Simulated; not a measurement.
# BiF3, PBEsol: a self-consistent calculation at fixed positions

Program: an electronic-structure code (development build), plane waves with its own PAW datasets. The cell matches entry 1534377 of the Crystallography Open Database, at 0.976 times its volume per atom.

## Input

Lengths are in Å, energies in eV and positions fractional. Keys for the starting density, mixing and convergence are left out.

```yaml
crystal:
  lattice:
    - [0.0, 2.906728, 2.906728]
    - [2.906728, 0.0, 2.906728]
    - [2.906728, 2.906728, 0.0]
  atoms:
    - { symbol: Bi, position: [0.0, 0.0, 0.0] }
    - { symbol: F, position: [0.5, 0.5, 0.5] }
    - { symbol: F, position: [0.25, 0.25, 0.25] }
    - { symbol: F, position: [0.75, 0.75, 0.75] }
kpoints:
  mp_grid: { grid: [5, 5, 5], shift: [0.0, 0.0, 0.0] }
magnetization:
  spin_polarized: false
scf:
  occupations: { method: fermi_dirac, width: 0.0416 }
  lower_state_search: "off"
hamiltonian:
  pseudopotentials: { kind: paw }
  xc: pbesol
basis:
  ecutwfc: 420
```

## Result

- Free energy: -14643.7126 eV per cell, -3660.9282 eV per atom (its zero depends on the PAW datasets)
- Energy extrapolated to zero smearing: -14643.7126 eV per cell
- Valence electrons: 36
- k-points at the start of the run: 10
- Spin: not polarised

Electrons near each atom are the smooth valence density's integral over a sphere (radii in Å: Bi 1.40, F 0.96). The spheres may overlap, only waves up to 11 Å⁻¹ are summed, and the values aren't ionic charges.

| Atom | Electrons |
|---|---|
| Bi 1 | 12.27 |
| F 2 | 6.64 |
| F 3 | 6.66 |
| F 4 | 6.66 |

Long-wave Fourier components of the smooth valence density, as its integral over the cell times exp(-iG·r), in electrons:

| h k l | d, Å | Re | Im |
|---|---|---|---|
| 0 0 1 | 3.356 | 2.78 | 0.00 |
| 0 1 0 | 3.356 | 2.78 | 0.00 |
| 1 0 0 | 3.356 | 2.78 | 0.00 |
| 1 1 1 | 3.356 | 2.78 | 0.00 |
| 0 1 1 | 2.907 | 2.21 | 0.00 |
| 1 0 1 | 2.907 | 2.21 | 0.00 |
| 1 1 0 | 2.907 | 2.21 | 0.00 |
| 0 1 -1 | 2.055 | 17.0 | 0.00 |
| 1 0 -1 | 2.055 | 17.0 | 0.00 |
| 1 1 2 | 2.055 | 17.0 | 0.00 |
| 1 2 1 | 2.055 | 17.0 | 0.00 |
| 1 -1 0 | 2.055 | 17.0 | 0.00 |
| 2 1 1 | 2.055 | 17.0 | 0.00 |
| 1 1 -1 | 1.753 | 0.09 | 0.00 |

This state isn't known to be the ground state.
